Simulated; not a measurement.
# TiGe, a composed functional: a self-consistent calculation at fixed positions

Program: an electronic-structure code (development build), plane waves with its own PAW datasets. The cell is a known structure type with other elements put in, then strained and with its atoms displaced. It was generated, and needn't be a real material.

## Input

Lengths are in Å, energies in eV and positions fractional. Keys for the starting density, mixing and convergence are left out.

```yaml
crystal:
  lattice:
    - [5.1e-05, 2.481772, 2.4819]
    - [2.48196, 0.000108, 2.481843]
    - [2.481901, 2.481656, 0.000167]
  atoms:
    - { symbol: Ti, position: [0.997034, 0.002335, 0.998137], spin: 1.0 }
    - { symbol: Ge, position: [0.493285, 0.501422, 0.501131] }
kpoints:
  mp_grid: { grid: [4, 4, 4], shift: [0, 0, 0] }
magnetization:
  spin_polarized: true
scf:
  occupations: { method: fermi_dirac }
hamiltonian:
  pseudopotentials: { kind: paw }
  xc:
    exchange: hjs_pbesol
    correlation: pbesol
    exx: { coeff: 0.289, omega: 0.191 }
basis:
  ecutwfc: 420
```

## Result

The hybrid ran on the mesh above. Its free energy and density were then corrected to a 6×6×6 mesh, by adding the change that a PBEsol run showed between the two meshes.

- Free energy: -6751.0479 eV per cell, -3375.5240 eV per atom (its zero depends on the PAW datasets)
- Valence electrons: 26
- k-points at the start of the run: 36
- Spin: collinear, with every site's spin moment under 0.01 μB

Electrons near each atom are the smooth valence density's integral over a sphere (radii in Å: Ti 1.40, Ge 1.40). The spheres may overlap, only waves up to 11 Å⁻¹ are summed, and the values aren't ionic charges.

| Atom | Electrons |
|---|---|
| Ti 1 | 11.13 |
| Ge 2 | 13.58 |

Long-wave Fourier components of the smooth valence density, as its integral over the cell times exp(-iG·r), in electrons:

| h k l | d, Å | Re | Im |
|---|---|---|---|
| 1 1 1 | 2.866 | -2.50 | -0.14 |
| 1 0 0 | 2.866 | -2.49 | -0.27 |
| 0 1 0 | 2.866 | -2.50 | -0.02 |
| 0 0 1 | 2.866 | -2.50 | 0.15 |
| 0 1 1 | 2.482 | 14.7 | -0.16 |
| 1 1 0 | 2.482 | 14.7 | 0.31 |
| 1 0 1 | 2.482 | 14.7 | 0.49 |
| 1 2 1 | 1.755 | 10.5 | 0.12 |
| 2 1 1 | 1.755 | 10.5 | 0.58 |
| 1 0 -1 | 1.755 | 10.5 | 0.35 |
| 1 -1 0 | 1.755 | 10.5 | 0.47 |
| 1 1 2 | 1.755 | 10.5 | 0.23 |
| 0 1 -1 | 1.755 | 10.5 | -0.12 |
| 1 2 2 | 1.497 | -2.57 | -0.02 |

This state isn't known to be the ground state.
